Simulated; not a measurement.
# Cu2BaP2, PBE: a self-consistent calculation at fixed positions

Program: an electronic-structure code (development build), plane waves with its own PAW datasets. The cell is a known structure type with other elements put in, at an estimated volume. It was generated, and needn't be a real material.

## Input

Lengths are in Å, energies in eV and positions fractional. Keys for the starting density, mixing and convergence are left out.

```yaml
crystal:
  lattice:
    - [0.0, 3.899303, 0.0]
    - [3.899303, 0.0, 0.0]
    - [1.949652, 1.949652, -6.317074]
  atoms:
    - { symbol: Cu, position: [0.75, 0.25, 0.5] }
    - { symbol: Cu, position: [0.25, 0.75, 0.5] }
    - { symbol: Ba, position: [0.0, 0.0, 0.0] }
    - { symbol: P, position: [0.3456, 0.3456, 0.3088] }
    - { symbol: P, position: [0.6544, 0.6544, 0.6912] }
kpoints:
  mp_grid: { grid: [5, 5, 3], shift: [0.5, 0.5, 0.0] }
magnetization:
  spin_polarized: false
scf:
  occupations: { method: cold, width: 0.0987 }
  lower_state_search: "off"
hamiltonian:
  pseudopotentials: { kind: paw }
  xc: pbe
basis:
  ecutwfc: 420
```

## Result

- Free energy: -20713.8631 eV per cell, -4142.7726 eV per atom (its zero depends on the PAW datasets)
- Energy extrapolated to zero smearing: -20713.8625 eV per cell
- Valence electrons: 58
- k-points at the start of the run: 24
- Spin: not polarised

Electrons near each atom are the smooth valence density's integral over a sphere (radii in Å: Cu 1.40, Ba 1.40, P 1.39). The spheres may overlap, only waves up to 11 Å⁻¹ are summed, and the values aren't ionic charges.

| Atom | Electrons |
|---|---|
| Cu 1 | 18.99 |
| Cu 2 | 18.99 |
| Ba 3 | 7.45 |
| P 4 | 4.74 |
| P 5 | 4.74 |

Long-wave Fourier components of the smooth valence density, as its integral over the cell times exp(-iG·r), in electrons:

| h k l | d, Å | Re | Im |
|---|---|---|---|
| 0 0 1 | 6.317 | -30.9 | 0.00 |
| 0 1 1 | 3.726 | 1.74 | 0.00 |
| 1 0 1 | 3.726 | 1.74 | 0.00 |
| 0 1 0 | 3.726 | 1.74 | 0.00 |
| 1 0 0 | 3.726 | 1.74 | 0.00 |
| 0 0 2 | 3.159 | 30.4 | 0.00 |
| 0 1 2 | 2.861 | 6.14 | 0.00 |
| 0 1 -1 | 2.861 | 6.15 | 0.00 |
| 1 0 2 | 2.861 | 6.14 | 0.00 |
| 1 0 -1 | 2.861 | 6.15 | 0.00 |
| 1 1 1 | 2.757 | -22.1 | 0.00 |
| 1 -1 0 | 2.757 | -22.1 | 0.00 |
| 1 -1 -1 | 2.527 | 28.2 | 0.00 |
| 1 1 0 | 2.527 | 28.2 | 0.00 |

This state isn't known to be the ground state.
